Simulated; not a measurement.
# Th2Bi4, revPBE: a self-consistent calculation at fixed positions

Program: an electronic-structure code (development build), plane waves with its own PAW datasets. The cell is a known structure type with other elements put in, at an estimated volume. It was generated, and needn't be a real material.

## Input

Lengths are in Å, energies in eV and positions fractional. Keys for the starting density, mixing and convergence are left out.

```yaml
crystal:
  lattice:
    - [0.0, 4.823162, 0.0]
    - [4.823162, 0.0, 0.0]
    - [2.411581, 2.411581, -8.347693]
  atoms:
    - { symbol: Th, position: [0.0, 0.0, 0.0] }
    - { symbol: Th, position: [0.75, 0.25, 0.5] }
    - { symbol: Bi, position: [0.4166, 0.4166, 0.1668] }
    - { symbol: Bi, position: [0.1666, 0.6666, 0.6668] }
    - { symbol: Bi, position: [0.3334, 0.8334, 0.3332] }
    - { symbol: Bi, position: [0.5834, 0.5834, 0.8332] }
kpoints:
  mp_grid: { grid: [4, 4, 2], shift: [0.5, 0.5, 0.5] }
magnetization:
  spin_polarized: false
scf:
  occupations: { method: fermi_dirac, width: 0.0809 }
  lower_state_search: "off"
hamiltonian:
  pseudopotentials: { kind: paw }
  xc: revpbe
basis:
  ecutwfc: 420
```

## Result

- Free energy: -76120.8368 eV per cell, -12686.8061 eV per atom (its zero depends on the PAW datasets)
- Energy extrapolated to zero smearing: -76120.7632 eV per cell
- Valence electrons: 84
- k-points at the start of the run: 10
- Spin: not polarised

Electrons near each atom are the smooth valence density's integral over a sphere (radii in Å: Th 1.40, Bi 1.40). The spheres may overlap, only waves up to 11 Å⁻¹ are summed, and the values aren't ionic charges.

| Atom | Electrons |
|---|---|
| Th 1 | 8.45 |
| Th 2 | 8.45 |
| Bi 3 | 13.06 |
| Bi 4 | 13.06 |
| Bi 5 | 13.06 |
| Bi 6 | 13.06 |

Long-wave Fourier components of the smooth valence density, as the integral over the cell of the density times exp(-iG·r), in electrons:

| h k l | d, Å | Re | Im |
|---|---|---|---|
| 0 1 0 | 4.634 | -12.2 | 12.2 |
| 0 1 1 | 4.634 | -12.2 | -12.2 |
| 1 0 0 | 4.634 | -12.2 | -12.2 |
| 1 0 1 | 4.634 | -12.2 | 12.2 |
| 0 0 2 | 4.174 | -8.47 | 0.00 |
| 0 1 2 | 3.645 | 5.24 | -5.24 |
| 0 1 -1 | 3.645 | 5.23 | 5.23 |
| 1 0 2 | 3.645 | 5.24 | 5.24 |
| 1 0 -1 | 3.645 | 5.23 | -5.23 |
| 1 1 0 | 3.157 | 24.8 | 0.00 |
| 1 1 2 | 3.157 | 24.8 | 0.00 |
| 1 -1 1 | 3.157 | 24.8 | 0.00 |
| 1 -1 -1 | 3.157 | 24.8 | 0.00 |
| 0 1 3 | 2.745 | 15.4 | 15.4 |

This state isn't known to be the ground state.
